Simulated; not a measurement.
# PtTl2Pb6, PBE: a self-consistent calculation at fixed positions

Program: an electronic-structure code (development build), plane waves with its own PAW datasets. The cell is a known structure type with other elements put in, at an estimated volume. It was generated, and needn't be a real material.

## Input

Lengths are in Å, energies in eV and positions fractional. Keys for the starting density, mixing and convergence are left out.

```yaml
crystal:
  lattice:
    - [0.0, 5.016312, 5.016312]
    - [5.016312, 0.0, 5.016312]
    - [5.016312, 5.016312, 0.0]
  atoms:
    - { symbol: Pt, position: [0.0, 0.0, 0.0] }
    - { symbol: Tl, position: [0.25, 0.25, 0.25] }
    - { symbol: Tl, position: [0.75, 0.75, 0.75] }
    - { symbol: Pb, position: [0.765, 0.235, 0.235] }
    - { symbol: Pb, position: [0.235, 0.765, 0.235] }
    - { symbol: Pb, position: [0.235, 0.765, 0.765] }
    - { symbol: Pb, position: [0.765, 0.235, 0.765] }
    - { symbol: Pb, position: [0.235, 0.235, 0.765] }
    - { symbol: Pb, position: [0.765, 0.765, 0.235] }
kpoints:
  mp_grid: { grid: [3, 3, 3], shift: [0.0, 0.0, 0.0] }
magnetization:
  spin_polarized: false
scf:
  occupations: { method: cold, width: 0.0328 }
  lower_state_search: "off"
hamiltonian:
  pseudopotentials: { kind: paw }
  xc: pbe
basis:
  ecutwfc: 420
```

## Result

- Free energy: -106842.5231 eV per cell, -11871.3915 eV per atom (its zero depends on the PAW datasets)
- Energy extrapolated to zero smearing: -106842.5231 eV per cell
- Valence electrons: 128
- k-points at the start of the run: 4
- Spin: not polarised

Electrons near each atom are the smooth valence density's integral over a sphere (radii in Å: Pt 1.40, Tl 1.40, Pb 1.40). The spheres may overlap, only waves up to 11 Å⁻¹ are summed, and the values aren't ionic charges.

| Atom | Electrons |
|---|---|
| Pt 1 | 18.39 |
| Tl 2 | 11.23 |
| Tl 3 | 11.23 |
| Pb 4 | 12.23 |
| Pb 5 | 12.23 |
| Pb 6 | 12.23 |
| Pb 7 | 12.23 |
| Pb 8 | 12.23 |
| Pb 9 | 12.23 |

Long-wave Fourier components of the smooth valence density, as its integral over the cell times exp(-iG·r), in electrons:

| h k l | d, Å | Re | Im |
|---|---|---|---|
| 0 0 1 | 5.792 | 22.0 | 0.00 |
| 0 1 0 | 5.792 | 22.0 | 0.00 |
| 1 0 0 | 5.792 | 22.0 | 0.00 |
| 1 1 1 | 5.792 | 22.0 | 0.00 |
| 0 1 1 | 5.016 | 16.9 | 0.00 |
| 1 0 1 | 5.016 | 16.9 | 0.00 |
| 1 1 0 | 5.016 | 16.9 | 0.00 |
| 0 1 -1 | 3.547 | 11.9 | 0.00 |
| 1 0 -1 | 3.547 | 11.9 | 0.00 |
| 1 1 2 | 3.547 | 11.9 | 0.00 |
| 1 2 1 | 3.547 | 11.9 | 0.00 |
| 1 -1 0 | 3.547 | 11.9 | 0.00 |
| 2 1 1 | 3.547 | 11.9 | 0.00 |
| 0 1 2 | 3.025 | 9.73 | 0.00 |

This state isn't known to be the ground state.
